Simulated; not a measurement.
# BaAlGeHPbPd3, PBE: a self-consistent calculation at fixed positions

Program: an electronic-structure code (development build), plane waves with its own PAW datasets. The cell is a stack of two films. It was generated, and needn't be a real material.

## Input

Lengths are in Å, energies in eV and positions fractional. Keys for the starting density, mixing and convergence are left out.

```yaml
crystal:
  lattice:
    - [4.096703, -0.054801, 0.041347]
    - [-0.060513, 4.686586, -0.007643]
    - [0.084693, -0.014178, 8.26331]
  atoms:
    - { symbol: Ba, position: [0.914825, 0.172972, 0.410808] }
    - { symbol: Al, position: [0.475695, 0.725732, 0.270124] }
    - { symbol: Ge, position: [0.987809, 0.640478, 0.07377] }
    - { symbol: H, position: [0.421393, 0.055149, 0.244636] }
    - { symbol: Pb, position: [0.602494, 0.418212, 0.840843] }
    - { symbol: Pd, position: [0.596586, 0.917963, 0.652344] }
    - { symbol: Pd, position: [0.076215, 0.406395, 0.647553] }
    - { symbol: Pd, position: [0.082348, 0.907609, 0.828065] }
kpoints:
  mp_grid: { grid: [5, 4, 2], shift: [0.5, 0.0, 0.5] }
magnetization:
  spin_polarized: false
scf:
  occupations: { method: fermi_dirac }
  lower_state_search: "off"
hamiltonian:
  pseudopotentials: { kind: paw }
  xc: pbe
basis:
  ecutwfc: 420
```

## Result

- Free energy: -43620.8542 eV per cell, -5452.6068 eV per atom (its zero depends on the PAW datasets)
- Energy extrapolated to zero smearing: -43620.7901 eV per cell
- Valence electrons: 96
- k-points at the start of the run: 20
- Spin: not polarised

Electrons near each atom are the smooth valence density's integral over a sphere (radii in Å: Ba 1.40, Al 1.40, Ge 1.40, H 0.66, Pb 1.40, Pd 1.40). The spheres may overlap, only waves up to 11 Å⁻¹ are summed, and the values aren't ionic charges.

| Atom | Electrons |
|---|---|
| Ba 1 | 7.76 |
| Al 2 | 2.20 |
| Ge 3 | 12.96 |
| H 4 | 0.72 |
| Pb 5 | 12.20 |
| Pd 6 | 17.46 |
| Pd 7 | 17.66 |
| Pd 8 | 17.45 |

Long-wave Fourier components of the smooth valence density, as its integral over the cell times exp(-iG·r), in electrons:

| h k l | d, Å | Re | Im |
|---|---|---|---|
| 0 0 1 | 8.262 | -0.72 | 39.2 |
| 0 1 0 | 4.685 | -0.04 | 6.95 |
| 0 0 2 | 4.131 | -13.5 | -10.3 |
| 1 0 0 | 4.095 | 19.3 | 3.44 |
| 0 1 -1 | 4.081 | -7.43 | 8.10 |
| 0 1 1 | 4.071 | -7.43 | 18.5 |
| 1 0 1 | 3.699 | 8.07 | -2.74 |
| 1 0 -1 | 3.640 | 5.89 | -1.70 |
| 1 -1 0 | 3.124 | -8.82 | -0.80 |
| 0 1 -2 | 3.103 | -13.1 | -7.74 |
| 0 1 2 | 3.094 | -1.22 | 9.06 |
| 1 1 0 | 3.044 | -8.59 | 4.12 |
| 1 -1 1 | 2.939 | 1.77 | -28.7 |
| 1 0 2 | 2.938 | 6.10 | -0.88 |

This state isn't known to be the ground state.
